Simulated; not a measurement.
# Au6In2, r2SCAN: a self-consistent calculation at fixed positions

Program: an electronic-structure code (development build), plane waves with its own PAW datasets. The cell is strained, with displaced atoms. It was generated, and needn't be a real material.

## Input

Lengths are in Å, energies in eV and positions fractional. Keys for the starting density, mixing and convergence are left out.

```yaml
crystal:
  lattice:
    - [5.934765, 0.077872, -0.065604]
    - [0.063026, 4.754949, 0.047597]
    - [-0.057818, 0.051829, 5.421362]
  atoms:
    - { symbol: Au, position: [0.998041, 0.518862, 0.626246] }
    - { symbol: Au, position: [0.530119, 0.984407, 0.290819] }
    - { symbol: In, position: [0.938668, 0.891636, 0.363701] }
    - { symbol: In, position: [0.492145, 0.569117, 0.669992] }
    - { symbol: Au, position: [0.263478, 0.011068, 0.837175] }
    - { symbol: Au, position: [0.702702, 0.024044, 0.810743] }
    - { symbol: Au, position: [0.729623, 0.496013, 0.147789] }
    - { symbol: Au, position: [0.214772, 0.412701, 0.186866] }
kpoints:
  mp_grid: { grid: [3, 4, 4], shift: [0.5, 0.0, 0.0] }
magnetization:
  spin_polarized: false
scf:
  occupations: { method: fermi_dirac, width: 0.1064 }
  lower_state_search: "off"
hamiltonian:
  pseudopotentials: { kind: paw }
  xc: r2scan
basis:
  ecutwfc: 500
```

## Result

- Free energy: -90203.0172 eV per cell, -11275.3772 eV per atom (its zero depends on the PAW datasets)
- Energy extrapolated to zero smearing: -90202.9690 eV per cell
- Valence electrons: 140
- k-points at the start of the run: 26
- Spin: not polarised

Electrons near each atom are the smooth valence density's integral over a sphere (radii in Å: Au 1.40, In 1.40). The spheres may overlap, only waves up to 11 Å⁻¹ are summed, and the values aren't ionic charges.

| Atom | Electrons |
|---|---|
| Au 1 | 18.05 |
| Au 2 | 18.02 |
| In 3 | 11.89 |
| In 4 | 11.50 |
| Au 5 | 17.91 |
| Au 6 | 17.95 |
| Au 7 | 17.95 |
| Au 8 | 17.85 |

Long-wave Fourier components of the smooth valence density, as its integral over the cell times exp(-iG·r), in electrons:

| h k l | d, Å | Re | Im |
|---|---|---|---|
| 1 0 0 | 5.932 | -5.23 | 6.51 |
| 0 0 1 | 5.420 | 2.85 | -1.89 |
| 0 1 0 | 4.753 | 0.78 | 2.13 |
| 1 0 -1 | 4.046 | -13.3 | -4.97 |
| 1 0 1 | 3.958 | -6.19 | 0.74 |
| 1 1 0 | 3.759 | -26.7 | 3.49 |
| 1 -1 0 | 3.662 | -10.8 | 1.60 |
| 0 1 1 | 3.609 | 1.77 | -0.12 |
| 0 1 -1 | 3.538 | 7.75 | -21.5 |
| 1 1 1 | 3.091 | 7.17 | -0.21 |
| 1 1 -1 | 3.086 | -3.51 | -19.4 |
| 1 -1 -1 | 3.076 | 2.61 | 1.52 |
| 1 -1 1 | 2.994 | 4.10 | -11.2 |
| 2 0 0 | 2.966 | -7.67 | -10.6 |

This state isn't known to be the ground state.
